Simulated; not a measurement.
# Sm4O4, PBE: a self-consistent calculation at fixed positions

Program: an electronic-structure code (development build), plane waves with its own PAW datasets. The cell is strained, with displaced atoms. It was generated, and needn't be a real material.

## Input

Lengths are in Å, energies in eV and positions fractional. Keys for the starting density, mixing and convergence are left out.

```yaml
crystal:
  lattice:
    - [-2.511043, 2.423342, 4.99]
    - [2.666341, -2.639155, 5.175555]
    - [2.455981, 2.398538, -0.015129]
  atoms:
    - { symbol: Sm, position: [0.0008, 0.006946, 0.971915] }
    - { symbol: Sm, position: [0.013401, 0.491225, 0.482625] }
    - { symbol: Sm, position: [0.492921, 0.986916, 0.529115] }
    - { symbol: Sm, position: [0.479567, 0.490797, 0.958186] }
    - { symbol: O, position: [0.267032, 0.2415, 0.984841] }
    - { symbol: O, position: [0.261414, 0.766906, 0.501311] }
    - { symbol: O, position: [0.730202, 0.26852, 0.497119] }
    - { symbol: O, position: [0.752349, 0.741958, 0.018472] }
kpoints:
  mp_grid: { grid: [3, 3, 5], shift: [0.5, 0.5, 0.5] }
magnetization:
  spin_polarized: false
scf:
  occupations: { method: fermi_dirac }
  lower_state_search: "off"
hamiltonian:
  pseudopotentials: { kind: paw }
  xc: pbe
basis:
  ecutwfc: 420
```

## Result

- Free energy: -35243.0446 eV per cell, -4405.3806 eV per atom (its zero depends on the PAW datasets)
- Energy extrapolated to zero smearing: -35241.7664 eV per cell
- Valence electrons: 88
- k-points at the start of the run: 23
- Spin: not polarised

Electrons near each atom are the smooth valence density's integral over a sphere (radii in Å: Sm 1.40, O 0.95). The spheres may overlap, only waves up to 11 Å⁻¹ are summed, and the values aren't ionic charges.

| Atom | Electrons |
|---|---|
| Sm 1 | 13.82 |
| Sm 2 | 13.83 |
| Sm 3 | 13.88 |
| Sm 4 | 13.88 |
| O 5 | 5.65 |
| O 6 | 5.65 |
| O 7 | 5.61 |
| O 8 | 5.60 |

Long-wave Fourier components of the smooth valence density, as its integral over the cell times exp(-iG·r), in electrons:

| h k l | d, Å | Re | Im |
|---|---|---|---|
| 0 1 0 | 6.040 | -0.06 | -0.99 |
| 1 0 0 | 5.752 | -1.54 | -3.46 |
| 1 1 0 | 5.078 | -0.21 | -0.33 |
| 1 -1 0 | 3.616 | 0.15 | 0.47 |
| 0 0 1 | 3.432 | -0.32 | 4.86 |
| 1 2 0 | 3.128 | 1.61 | -4.90 |
| 0 2 0 | 3.020 | 17.0 | 3.70 |
| 2 1 0 | 3.007 | -0.54 | -0.67 |
| 0 1 1 | 3.002 | 1.16 | 0.80 |
| 1 0 -1 | 2.979 | -0.72 | 3.31 |
| 0 1 -1 | 2.966 | -0.54 | -2.88 |
| 1 0 1 | 2.917 | 1.96 | -3.16 |
| 2 0 0 | 2.876 | 15.8 | 1.97 |
| 1 1 -1 | 2.856 | 15.2 | -0.33 |

This state isn't known to be the ground state.
